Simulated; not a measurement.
# Pd8Nd4Si8, PBE: a self-consistent calculation at fixed positions

Program: an electronic-structure code (development build), plane waves with its own PAW datasets. The cell is a slab in vacuum. It was generated, and needn't be a real material.

## Input

Lengths are in Å, energies in eV and positions fractional. Keys for the starting density, mixing and convergence are left out.

```yaml
crystal:
  lattice:
    - [4.0669, 0.0, 0.0]
    - [1.862018, 5.479974, 0.0]
    - [0.0, 0.0, 27.122702]
  atoms:
    - { symbol: Pd, position: [0.227313, 0.544391, 0.007986] }
    - { symbol: Pd, position: [0.134506, 0.77678, 0.152012] }
    - { symbol: Pd, position: [0.971117, 0.08683, 0.297835] }
    - { symbol: Pd, position: [0.839374, 0.358175, 0.447168] }
    - { symbol: Pd, position: [0.675379, 0.67673, 0.082615] }
    - { symbol: Pd, position: [0.538892, 0.917392, 0.226813] }
    - { symbol: Pd, position: [0.438088, 0.207915, 0.372681] }
    - { symbol: Pd, position: [0.286076, 0.453005, 0.513025] }
    - { symbol: Nd, position: [0.945465, 0.060853, 0.044352] }
    - { symbol: Nd, position: [0.815783, 0.374452, 0.189658] }
    - { symbol: Nd, position: [0.733266, 0.660947, 0.332534] }
    - { symbol: Nd, position: [0.598704, 0.928388, 0.471424] }
    - { symbol: Si, position: [0.323341, 0.432214, 0.104297] }
    - { symbol: Si, position: [0.136761, 0.724067, 0.24083] }
    - { symbol: Si, position: [0.999109, 0.025553, 0.385897] }
    - { symbol: Si, position: [0.892312, 0.280509, 0.535771] }
    - { symbol: Si, position: [0.499944, 0.012252, 0.134699] }
    - { symbol: Si, position: [0.352982, 0.319146, 0.2792] }
    - { symbol: Si, position: [0.223934, 0.609306, 0.42307] }
    - { symbol: Si, position: [0.077729, 0.846592, 0.567986] }
kpoints:
  mp_grid: { grid: [5, 4, 1], shift: [0.5, 0.0, 0.0] }
magnetization:
  spin_polarized: false
scf:
  occupations: { method: fermi_dirac }
  lower_state_search: "off"
hamiltonian:
  pseudopotentials: { kind: paw }
  xc: pbe
basis:
  ecutwfc: 420
```

## Result

- Free energy: -90197.6979 eV per cell, -4509.8849 eV per atom (its zero depends on the PAW datasets)
- Energy extrapolated to zero smearing: -90196.3888 eV per cell
- Valence electrons: 232
- k-points at the start of the run: 11
- Spin: not polarised

Electrons near each atom are the smooth valence density's integral over a sphere (radii in Å: Pd 1.40, Nd 1.40, Si 1.40). The spheres may overlap, only waves up to 11 Å⁻¹ are summed, and the values aren't ionic charges.

| Atom | Electrons |
|---|---|
| Pd 1 | 17.09 |
| Pd 2 | 17.68 |
| Pd 3 | 17.56 |
| Pd 4 | 17.55 |
| Pd 5 | 17.51 |
| Pd 6 | 17.59 |
| Pd 7 | 17.63 |
| Pd 8 | 17.55 |
| Nd 9 | 11.48 |
| Nd 10 | 11.54 |
| Nd 11 | 11.53 |
| Nd 12 | 11.55 |
| Si 13 | 3.64 |
| Si 14 | 3.84 |
| Si 15 | 3.95 |
| Si 16 | 3.53 |
| Si 17 | 3.72 |
| Si 18 | 3.54 |
| Si 19 | 3.50 |
| Si 20 | 2.87 |

Long-wave Fourier components of the smooth valence density, as its integral over the cell times exp(-iG·r), in electrons:

| h k l | d, Å | Re | Im |
|---|---|---|---|
| 0 0 1 | 27.123 | -16.9 | -123 |
| 0 0 2 | 13.561 | 28.9 | -7.27 |
| 0 0 3 | 9.041 | -12.8 | -30.1 |
| 0 0 4 | 6.781 | 23.9 | -9.24 |
| 0 1 0 | 5.480 | -6.74 | 3.56 |
| 0 0 5 | 5.425 | -6.04 | -10.6 |
| 0 1 1 | 5.371 | 4.06 | 21.9 |
| 0 1 -1 | 5.371 | -6.80 | 55.3 |
| 0 1 2 | 5.081 | -1.91 | 0.19 |
| 0 1 -2 | 5.081 | -77.1 | -13.5 |
| 0 1 3 | 4.686 | 8.23 | 4.69 |
| 0 1 -3 | 4.686 | 9.58 | -25.9 |
| 0 0 6 | 4.521 | 24.8 | -10.3 |
| 0 1 4 | 4.262 | -2.58 | -9.13 |

This state isn't known to be the ground state.
